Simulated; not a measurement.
# SrN2, PBE: a self-consistent calculation at fixed positions

Program: an electronic-structure code (development build), plane waves with its own PAW datasets. The cell is strained, with displaced atoms. It was generated, and needn't be a real material.

## Input

Lengths are in Å, energies in eV and positions fractional. Keys for the starting density, mixing and convergence are left out.

```yaml
crystal:
  lattice:
    - [-0.069659, 3.790735, 0.04439]
    - [3.926225, -0.069659, 0.074377]
    - [1.86699, 1.823957, -3.192383]
  atoms:
    - { symbol: Sr, position: [0.988703, 0.971613, 0.008258] }
    - { symbol: "N", position: [0.371513, 0.3559, 0.227145] }
    - { symbol: "N", position: [0.609419, 0.606661, 0.810587] }
kpoints:
  mp_grid: { grid: [5, 5, 6], shift: [0.5, 0.5, 0.5] }
magnetization:
  spin_polarized: false
scf:
  occupations: { method: fermi_dirac }
  lower_state_search: "off"
hamiltonian:
  pseudopotentials: { kind: paw }
  xc: pbe
basis:
  ecutwfc: 420
```

## Result

- Free energy: -4313.2476 eV per cell, -1437.7492 eV per atom (its zero depends on the PAW datasets)
- Energy extrapolated to zero smearing: -4313.2112 eV per cell
- Valence electrons: 20
- k-points at the start of the run: 75
- Spin: not polarised

Electrons near each atom are the smooth valence density's integral over a sphere (radii in Å: Sr 1.40, N 1.02). The spheres may overlap, only waves up to 11 Å⁻¹ are summed, and the values aren't ionic charges.

| Atom | Electrons |
|---|---|
| Sr 1 | 8.09 |
| N 2 | 4.98 |
| N 3 | 4.98 |

Long-wave Fourier components of the smooth valence density, as its integral over the cell times exp(-iG·r), in electrons:

| h k l | d, Å | Re | Im |
|---|---|---|---|
| 0 1 0 | 3.417 | 0.19 | 0.36 |
| 1 0 0 | 3.307 | -0.02 | 0.06 |
| 0 1 1 | 3.302 | -1.06 | 0.66 |
| 0 0 1 | 3.249 | 6.58 | -0.44 |
| 1 0 1 | 3.239 | -0.87 | 0.45 |
| 1 -1 0 | 2.776 | 10.4 | -0.81 |
| 1 1 1 | 2.676 | 9.77 | 1.13 |
| 1 -1 1 | 2.121 | 3.49 | -0.57 |
| 1 1 0 | 2.111 | 2.55 | 0.65 |
| 1 -1 -1 | 2.101 | 3.83 | -0.07 |
| 1 1 2 | 2.023 | 4.23 | 0.23 |
| 0 2 1 | 1.961 | 5.68 | 1.07 |
| 0 1 -1 | 1.928 | 4.10 | 0.98 |
| 1 0 -1 | 1.900 | 3.88 | 0.59 |

This state isn't known to be the ground state.
